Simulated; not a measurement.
# Tb2Se2O2, PBE: a self-consistent calculation at fixed positions

Program: an electronic-structure code (development build), plane waves with its own PAW datasets. The cell is a known structure type with other elements put in, then strained and with its atoms displaced. It was generated, and needn't be a real material.

## Input

Lengths are in Å, energies in eV and positions fractional. Keys for the starting density, mixing and convergence are left out.

```yaml
crystal:
  lattice:
    - [4.131776, -0.005067, -0.03852]
    - [-0.005067, 4.089633, -0.007474]
    - [-0.068873, -0.013363, 7.449687]
  atoms:
    - { symbol: Tb, position: [0.281342, 0.26788, 0.184823] }
    - { symbol: Tb, position: [0.733757, 0.761828, 0.800132] }
    - { symbol: Se, position: [0.226604, 0.307004, 0.630143] }
    - { symbol: Se, position: [0.718614, 0.747625, 0.346789] }
    - { symbol: O, position: [0.808527, 0.218882, 0.988621] }
    - { symbol: O, position: [0.214999, 0.776666, 0.999784] }
kpoints:
  mp_grid: { grid: [4, 5, 3], shift: [0.5, 0.0, 0.0] }
magnetization:
  spin_polarized: false
scf:
  occupations: { method: fermi_dirac }
  lower_state_search: "off"
hamiltonian:
  pseudopotentials: { kind: paw }
  xc: pbe
basis:
  ecutwfc: 420
```

## Result

- Free energy: -31956.4933 eV per cell, -5326.0822 eV per atom (its zero depends on the PAW datasets)
- Energy extrapolated to zero smearing: -31955.7344 eV per cell
- Valence electrons: 82
- k-points at the start of the run: 30
- Spin: not polarised

Electrons near each atom are the smooth valence density's integral over a sphere (radii in Å: Tb 1.40, Se 1.40, O 0.95). The spheres may overlap, only waves up to 11 Å⁻¹ are summed, and the values aren't ionic charges.

| Atom | Electrons |
|---|---|
| Tb 1 | 16.67 |
| Tb 2 | 16.67 |
| Se 3 | 14.81 |
| Se 4 | 14.83 |
| O 5 | 5.50 |
| O 6 | 5.50 |

Long-wave Fourier components of the smooth valence density, as its integral over the cell times exp(-iG·r), in electrons:

| h k l | d, Å | Re | Im |
|---|---|---|---|
| 0 0 1 | 7.449 | 4.97 | -0.37 |
| 1 0 0 | 4.131 | -1.83 | -0.15 |
| 0 1 0 | 4.090 | -3.36 | 0.89 |
| 0 0 2 | 3.724 | -14.9 | -1.89 |
| 1 0 -1 | 3.642 | 7.66 | -4.40 |
| 0 1 -1 | 3.590 | 10.3 | 0.36 |
| 1 0 1 | 3.585 | -4.40 | 4.57 |
| 0 1 1 | 3.579 | -1.29 | -0.87 |
| 1 -1 0 | 2.910 | 34.3 | 8.78 |
| 1 1 0 | 2.903 | -34.0 | 2.59 |
| 1 0 -2 | 2.792 | 40.0 | -2.25 |
| 0 1 -2 | 2.759 | 34.9 | -9.22 |
| 0 1 2 | 2.749 | -30.7 | 0.68 |
| 1 0 2 | 2.741 | -28.6 | -6.76 |

This state isn't known to be the ground state.
